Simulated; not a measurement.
# CuS, r2SCAN: a self-consistent calculation at fixed positions

Program: an electronic-structure code (development build), plane waves with its own PAW datasets. The cell is a known structure type with other elements put in, at an estimated volume. It was generated, and needn't be a real material.

## Input

Lengths are in Å, energies in eV and positions fractional. Keys for the starting density, mixing and convergence are left out.

```yaml
crystal:
  lattice:
    - [0.0, 2.74047118, 2.74047118]
    - [2.74047118, 0.0, 2.74047118]
    - [2.74047118, 2.74047118, 0.0]
  atoms:
    - { symbol: Cu, position: [0.0, 0.0, 0.0], spin: 1.0 }
    - { symbol: S, position: [0.25, 0.25, 0.25] }
kpoints:
  mp_grid: { grid: [6, 6, 6], shift: [0.0, 0.0, 0.0] }
magnetization:
  spin_polarized: true
scf:
  occupations: { method: fermi_dirac }
hamiltonian:
  pseudopotentials: { kind: paw }
  xc: r2scan
basis:
  ecutwfc: 500
```

## Result

- Free energy: -7537.3662 eV per cell, -3768.6831 eV per atom (its zero depends on the PAW datasets)
- Energy extrapolated to zero smearing: -7537.3306 eV per cell
- Valence electrons: 25
- k-points at the start of the run: 16
- Spin: collinear, with every site's spin moment under 0.01 μB

Electrons near each atom are the smooth valence density's integral over a sphere (radii in Å: Cu 1.40, S 1.32). The spheres may overlap, only waves up to 11 Å⁻¹ are summed, and the values aren't ionic charges.

| Atom | Electrons |
|---|---|
| Cu 1 | 18.48 |
| S 2 | 5.28 |

Long-wave Fourier components of the smooth valence density, as its integral over the cell times exp(-iG·r), in electrons:

| h k l | d, Å | Re | Im |
|---|---|---|---|
| 0 0 1 | 3.164 | 14.8 | -2.82 |
| 0 1 0 | 3.164 | 14.8 | -2.82 |
| 1 0 0 | 3.164 | 14.8 | -2.82 |
| 1 1 1 | 3.164 | 14.8 | 2.82 |
| 0 1 1 | 2.740 | 11.7 | 0.00 |
| 1 0 1 | 2.740 | 11.7 | 0.00 |
| 1 1 0 | 2.740 | 11.7 | 0.00 |
| 0 1 -1 | 1.938 | 11.8 | 0.00 |
| 1 0 -1 | 1.938 | 11.8 | 0.00 |
| 1 1 2 | 1.938 | 11.8 | 0.00 |
| 1 2 1 | 1.938 | 11.8 | 0.00 |
| 1 -1 0 | 1.938 | 11.8 | 0.00 |
| 2 1 1 | 1.938 | 11.8 | 0.00 |
| 0 1 2 | 1.653 | 9.59 | 0.14 |

This state isn't known to be the ground state.
